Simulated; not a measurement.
# Ga6O4, r2SCAN: a self-consistent calculation at fixed positions

Program: an electronic-structure code (development build), plane waves with its own PAW datasets. The cell is a known structure type with other elements put in, at an estimated volume. It was generated, and needn't be a real material.

## Input

Lengths are in Å, energies in eV and positions fractional. Keys for the starting density, mixing and convergence are left out.

```yaml
crystal:
  lattice:
    - [-4.259754, 0.0, 2.479193]
    - [4.259754, 0.0, 2.479193]
    - [0.0, 6.175329, 2.479193]
  atoms:
    - { symbol: Ga, position: [0.62, 0.62, 0.0] }
    - { symbol: Ga, position: [0.37, 0.87, 0.5] }
    - { symbol: O, position: [0.767, 0.125, 0.108] }
    - { symbol: O, position: [0.233, 0.875, 0.892] }
    - { symbol: O, position: [0.875, 0.017, 0.608] }
    - { symbol: O, position: [0.625, 0.483, 0.392] }
    - { symbol: Ga, position: [0.195, 0.565, 0.24] }
    - { symbol: Ga, position: [0.805, 0.435, 0.76] }
    - { symbol: Ga, position: [0.315, 0.445, 0.74] }
    - { symbol: Ga, position: [0.185, 0.055, 0.26] }
kpoints:
  mp_grid: { grid: [5, 5, 3], shift: [0.0, 0.0, 0.5] }
magnetization:
  spin_polarized: false
scf:
  occupations: { method: fermi_dirac }
  lower_state_search: "off"
hamiltonian:
  pseudopotentials: { kind: paw }
  xc: r2scan
basis:
  ecutwfc: 500
```

## Result

- Free energy: -25005.0098 eV per cell, -2500.5010 eV per atom (its zero depends on the PAW datasets)
- Energy extrapolated to zero smearing: -25004.9455 eV per cell
- Valence electrons: 102
- k-points at the start of the run: 24
- Spin: not polarised

Electrons near each atom are the smooth valence density's integral over a sphere (radii in Å: Ga 1.40, O 0.95). The spheres may overlap, only waves up to 11 Å⁻¹ are summed, and the values aren't ionic charges.

| Atom | Electrons |
|---|---|
| Ga 1 | 12.17 |
| Ga 2 | 12.17 |
| O 3 | 5.48 |
| O 4 | 5.48 |
| O 5 | 5.48 |
| O 6 | 5.48 |
| Ga 7 | 12.09 |
| Ga 8 | 12.09 |
| Ga 9 | 12.09 |
| Ga 10 | 12.09 |

Long-wave Fourier components of the smooth valence density, as its integral over the cell times exp(-iG·r), in electrons:

| h k l | d, Å | Re | Im |
|---|---|---|---|
| 0 1 0 | 4.049 | -12.3 | 6.56 |
| 0 1 1 | 4.049 | -6.55 | -12.3 |
| 1 0 0 | 4.049 | -6.56 | -12.3 |
| 1 0 1 | 4.049 | -12.3 | 6.55 |
| 1 -1 1 | 3.506 | 8.32 | 0.00 |
| 1 -1 -1 | 3.506 | 8.32 | 0.00 |
| 0 0 2 | 3.088 | -14.2 | 0.00 |
| 0 1 2 | 2.969 | 12.0 | 11.9 |
| 0 1 -1 | 2.969 | -11.9 | 12.0 |
| 1 0 2 | 2.969 | -11.9 | 12.0 |
| 1 0 -1 | 2.969 | 12.0 | 11.9 |
| 1 -1 2 | 2.500 | 15.1 | 0.00 |
| 1 -1 -2 | 2.500 | -15.1 | 0.00 |
| 1 -2 0 | 2.417 | -4.20 | -0.47 |

This state isn't known to be the ground state.
